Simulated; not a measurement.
# SmPd2, revPBE: a self-consistent calculation at fixed positions

Program: an electronic-structure code (development build), plane waves with its own PAW datasets. The cell is a known structure type with other elements put in, then strained and with its atoms displaced. It was generated, and needn't be a real material.

## Input

Lengths are in Å, energies in eV and positions fractional. Keys for the starting density, mixing and convergence are left out.

```yaml
crystal:
  lattice:
    - [0.003876, 4.116413, -0.012399]
    - [4.072776, 0.003876, 0.018515]
    - [2.015855, 2.075193, -4.737289]
  atoms:
    - { symbol: Sm, position: [0.999834, 0.970295, 0.028538] }
    - { symbol: Pd, position: [0.79539, 0.249911, 0.494172] }
    - { symbol: Pd, position: [0.233611, 0.751295, 0.509468] }
kpoints:
  mp_grid: { grid: [5, 5, 4], shift: [0.5, 0.0, 0.0] }
magnetization:
  spin_polarized: false
scf:
  occupations: { method: fermi_dirac }
  lower_state_search: "off"
hamiltonian:
  pseudopotentials: { kind: paw }
  xc: revpbe
basis:
  ecutwfc: 420
```

## Result

- Free energy: -22205.3583 eV per cell, -7401.7861 eV per atom (its zero depends on the PAW datasets)
- Energy extrapolated to zero smearing: -22204.9104 eV per cell
- Valence electrons: 52
- k-points at the start of the run: 51
- Spin: not polarised

Electrons near each atom are the smooth valence density's integral over a sphere (radii in Å: Sm 1.40, Pd 1.40). The spheres may overlap, only waves up to 11 Å⁻¹ are summed, and the values aren't ionic charges.

| Atom | Electrons |
|---|---|
| Sm 1 | 13.62 |
| Pd 2 | 17.17 |
| Pd 3 | 17.16 |

Long-wave Fourier components of the smooth valence density, as its integral over the cell times exp(-iG·r), in electrons:

| h k l | d, Å | Re | Im |
|---|---|---|---|
| 0 0 1 | 4.740 | -18.4 | -1.82 |
| 1 0 1 | 3.784 | 6.37 | -1.46 |
| 1 0 0 | 3.767 | 15.6 | -0.47 |
| 0 1 0 | 3.755 | 10.3 | 1.93 |
| 0 1 1 | 3.729 | 8.93 | 0.09 |
| 1 1 1 | 2.898 | -13.8 | 2.45 |
| 1 -1 0 | 2.892 | -13.7 | 0.36 |
| 1 0 2 | 2.514 | 8.62 | -2.72 |
| 0 1 -1 | 2.508 | 7.54 | 2.56 |
| 1 0 -1 | 2.499 | 2.30 | 1.66 |
| 0 1 2 | 2.486 | 8.92 | -1.26 |
| 1 -1 1 | 2.481 | 25.8 | -4.41 |
| 1 1 0 | 2.475 | 26.0 | -0.51 |
| 1 1 2 | 2.470 | 26.2 | -3.44 |

This state isn't known to be the ground state.
